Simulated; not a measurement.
# Nd2O2I2, PBE: a self-consistent calculation at fixed positions

Program: an electronic-structure code (development build), plane waves with its own PAW datasets. The cell is a known structure type with other elements put in, then strained and with its atoms displaced. It was generated, and needn't be a real material.

## Input

Lengths are in Å, energies in eV and positions fractional. Keys for the starting density, mixing and convergence are left out.

```yaml
crystal:
  lattice:
    - [4.196075, 0.008333, -0.01202]
    - [0.008333, 4.179405, -0.006459]
    - [-0.022067, -0.011859, 7.658054]
  atoms:
    - { symbol: Nd, position: [0.267101, 0.23485, 0.163589] }
    - { symbol: Nd, position: [0.741792, 0.75994, 0.837479] }
    - { symbol: O, position: [0.750396, 0.265889, 0.0009] }
    - { symbol: O, position: [0.255008, 0.744869, 0.989736] }
    - { symbol: I, position: [0.253752, 0.252675, 0.643674] }
    - { symbol: I, position: [0.734826, 0.718279, 0.365579] }
kpoints:
  mp_grid: { grid: [4, 4, 3], shift: [0.5, 0.5, 0.5] }
magnetization:
  spin_polarized: false
scf:
  occupations: { method: fermi_dirac }
  lower_state_search: "off"
hamiltonian:
  pseudopotentials: { kind: paw }
  xc: pbe
basis:
  ecutwfc: 420
```

## Result

- Free energy: -30829.2976 eV per cell, -5138.2163 eV per atom (its zero depends on the PAW datasets)
- Energy extrapolated to zero smearing: -30828.6821 eV per cell
- Valence electrons: 74
- k-points at the start of the run: 24
- Spin: not polarised

Electrons near each atom are the smooth valence density's integral over a sphere (radii in Å: Nd 1.40, O 0.95, I 1.40). The spheres may overlap, only waves up to 11 Å⁻¹ are summed, and the values aren't ionic charges.

| Atom | Electrons |
|---|---|
| Nd 1 | 11.47 |
| Nd 2 | 11.50 |
| O 3 | 5.62 |
| O 4 | 5.62 |
| I 5 | 15.18 |
| I 6 | 15.17 |

Long-wave Fourier components of the smooth valence density, as the integral over the cell of the density times exp(-iG·r), in electrons:

| h k l | d, Å | Re | Im |
|---|---|---|---|
| 0 0 1 | 7.658 | 4.32 | 0.89 |
| 1 0 0 | 4.196 | -3.13 | -0.02 |
| 0 1 0 | 4.179 | -2.01 | -0.21 |
| 0 0 2 | 3.829 | -1.79 | 0.90 |
| 1 0 -1 | 3.689 | -4.51 | -1.42 |
| 0 1 -1 | 3.673 | -2.08 | -1.67 |
| 1 0 1 | 3.671 | 4.71 | 0.60 |
| 0 1 1 | 3.664 | 5.43 | 1.07 |
| 1 1 0 | 2.967 | -23.5 | -2.81 |
| 1 -1 0 | 2.955 | 23.6 | -1.82 |
| 1 0 -2 | 2.837 | 29.6 | 1.61 |
| 0 1 -2 | 2.828 | 29.3 | 3.09 |
| 1 0 2 | 2.820 | -28.4 | 0.78 |
| 0 1 2 | 2.819 | -30.7 | -0.75 |

This state isn't known to be the ground state. Spin polarisation was switched off, and a magnetic state may lie much lower.
